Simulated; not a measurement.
# Rh4Sb12, a composed functional: a self-consistent calculation at fixed positions

Program: an electronic-structure code (development build), plane waves with its own PAW datasets. The cell matches entry 9015265 of the Crystallography Open Database, at 1.004 times its volume per atom.

## Input

Lengths are in Å, energies in eV and positions fractional. Keys for the starting density, mixing and convergence are left out.

```yaml
crystal:
  lattice:
    - [-4.62178488, 4.62178488, 4.62178488]
    - [4.62178488, -4.62178488, 4.62178488]
    - [4.62178488, 4.62178488, -4.62178488]
  atoms:
    - { symbol: Rh, position: [0.5, 0.5, 0.5] }
    - { symbol: Rh, position: [0.0, 0.0, 0.5] }
    - { symbol: Rh, position: [0.5, 0.0, 0.0] }
    - { symbol: Rh, position: [0.0, 0.5, 0.0] }
    - { symbol: Sb, position: [0.4937, 0.1517, 0.342] }
    - { symbol: Sb, position: [0.8097, 0.1517, 0.658] }
    - { symbol: Sb, position: [0.5063, 0.8483, 0.658] }
    - { symbol: Sb, position: [0.1903, 0.8483, 0.342] }
    - { symbol: Sb, position: [0.342, 0.4937, 0.1517] }
    - { symbol: Sb, position: [0.658, 0.8097, 0.1517] }
    - { symbol: Sb, position: [0.658, 0.5063, 0.8483] }
    - { symbol: Sb, position: [0.342, 0.1903, 0.8483] }
    - { symbol: Sb, position: [0.1517, 0.342, 0.4937] }
    - { symbol: Sb, position: [0.1517, 0.658, 0.8097] }
    - { symbol: Sb, position: [0.8483, 0.658, 0.5063] }
    - { symbol: Sb, position: [0.8483, 0.342, 0.1903] }
kpoints:
  mp_grid: { grid: [3, 3, 3], shift: [0.5, 0.5, 0.5] }
magnetization:
  spin_polarized: false
scf:
  occupations: { method: fermi_dirac, width: 0.0111 }
  lower_state_search: "off"
hamiltonian:
  pseudopotentials: { kind: paw }
  xc: { exchange: { rpbe: 0.23, slater: 0.77 }, correlation: lyp }
basis:
  ecutwfc: 420
```

## Result

- Free energy: -100955.8591 eV per cell, -6309.7412 eV per atom (its zero depends on the PAW datasets)
- Energy extrapolated to zero smearing: -100955.8591 eV per cell
- Valence electrons: 248
- k-points at the start of the run: 4
- Spin: not polarised

Electrons near each atom are the smooth valence density's integral over a sphere (radii in Å: Rh 1.40, Sb 1.40). The spheres may overlap, only waves up to 11 Å⁻¹ are summed, and the values aren't ionic charges.

| Atom | Electrons |
|---|---|
| Rh 1 | 16.50 |
| Rh 2 | 16.50 |
| Rh 3 | 16.50 |
| Rh 4 | 16.50 |
| Sb 5 | 13.19 |
| Sb 6 | 13.19 |
| Sb 7 | 13.19 |
| Sb 8 | 13.19 |
| Sb 9 | 13.19 |
| Sb 10 | 13.19 |
| Sb 11 | 13.19 |
| Sb 12 | 13.19 |
| Sb 13 | 13.19 |
| Sb 14 | 13.19 |
| Sb 15 | 13.19 |
| Sb 16 | 13.19 |

Long-wave Fourier components of the smooth valence density, as its integral over the cell times exp(-iG·r), in electrons:

| h k l | d, Å | Re | Im |
|---|---|---|---|
| 0 0 1 | 6.536 | -14.9 | 0.00 |
| 0 1 0 | 6.536 | -14.9 | 0.00 |
| 0 1 -1 | 6.536 | -14.9 | 0.00 |
| 1 0 0 | 6.536 | -14.9 | 0.00 |
| 1 0 -1 | 6.536 | -14.9 | 0.00 |
| 1 -1 0 | 6.536 | -14.9 | 0.00 |
| 1 1 -1 | 4.622 | -43.1 | 0.00 |
| 1 -1 1 | 4.622 | -43.1 | 0.00 |
| 1 -1 -1 | 4.622 | -43.1 | 0.00 |
| 2 -1 -1 | 3.774 | -15.5 | 0.00 |
| 0 1 1 | 3.774 | -15.5 | 0.00 |
| 0 1 -2 | 3.774 | -15.5 | 0.00 |
| 0 2 -1 | 3.774 | -15.5 | 0.00 |
| 1 0 1 | 3.774 | -15.5 | 0.00 |

This state isn't known to be the ground state.
